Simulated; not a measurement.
# Cl2O2Fe2, B3LYP: a self-consistent calculation at fixed positions

Program: an electronic-structure code (development build), plane waves with its own PAW datasets. The cell is a known structure type with other elements put in, then strained and with its atoms displaced. It was generated, and needn't be a real material.

## Input

Lengths are in Å, energies in eV and positions fractional. Keys for the starting density, mixing and convergence are left out.

```yaml
crystal:
  lattice:
    - [3.615573, 0.043143, -0.034847]
    - [0.043143, 3.62561, -0.044314]
    - [-0.059066, -0.075112, 6.192813]
  atoms:
    - { symbol: Cl, position: [0.987025, 0.501763, 0.617197], spin: 0.0 }
    - { symbol: Cl, position: [0.471808, 0.983105, 0.383049], spin: 0.0 }
    - { symbol: O, position: [0.981704, 0.965644, 0.985758], spin: 0.0 }
    - { symbol: O, position: [0.451921, 0.466855, 0.993586], spin: 0.0 }
    - { symbol: Fe, position: [0.936626, 0.539386, 0.205558], spin: 4.0 }
    - { symbol: Fe, position: [0.509946, 0.025501, 0.814381], spin: -4.0 }
kpoints:
  mp_grid: { grid: [5, 5, 3], shift: [0, 0, 0] }
magnetization:
  spin_polarized: true
scf:
  occupations: { method: fermi_dirac, width: 0.11 }
hamiltonian:
  pseudopotentials: { kind: paw }
  xc: b3lyp
basis:
  ecutwfc: 420
```

## Result

- Free energy: -12280.3467 eV per cell, -2046.7244 eV per atom (its zero depends on the PAW datasets)
- Energy extrapolated to zero smearing: -12280.3467 eV per cell
- Valence electrons: 58
- k-points at the start of the run: 38
- Spin: collinear
- Total spin moment of the cell: about 0.0 μB

Electrons near each atom are the smooth valence density's integral over a sphere (radii in Å: Cl 1.28, O 0.95, Fe 1.40). The spheres may overlap, only waves up to 11 Å⁻¹ are summed, and the values aren't ionic charges. The spin moments are the program's own, from other spheres that don't overlap.

| Atom | Electrons | Spin moment, μB |
|---|---|---|
| Cl 1 | 6.31 | -0.02 |
| Cl 2 | 6.31 | 0.09 |
| O 3 | 5.63 | 0.01 |
| O 4 | 5.63 | -0.02 |
| Fe 5 | 14.84 | 3.85 |
| Fe 6 | 15.14 | -3.77 |

Long-wave Fourier components of the smooth valence density, as its integral over the cell times exp(-iG·r), in electrons:

| h k l | d, Å | Re | Im |
|---|---|---|---|
| 0 0 1 | 6.191 | 12.1 | 0.15 |
| 0 1 0 | 3.624 | 0.15 | 1.60 |
| 1 0 0 | 3.614 | -0.66 | 4.20 |
| 0 1 -1 | 3.161 | -3.19 | -16.5 |
| 1 0 -1 | 3.147 | -4.43 | 16.3 |
| 1 0 1 | 3.096 | 1.49 | -14.4 |
| 0 1 1 | 3.095 | 5.92 | 15.8 |
| 0 0 2 | 3.095 | -7.48 | 3.37 |
| 1 1 0 | 2.590 | -18.2 | 3.07 |
| 1 -1 0 | 2.530 | -15.4 | -7.53 |
| 1 1 -1 | 2.416 | 7.89 | 3.24 |
| 0 1 -2 | 2.382 | -0.75 | -17.8 |
| 1 0 -2 | 2.373 | -2.94 | 11.6 |
| 1 1 1 | 2.364 | -0.08 | 5.00 |

This state isn't known to be the ground state. A hybrid can settle in a wrong state on a partly filled d or f shell, so these values are doubtful.
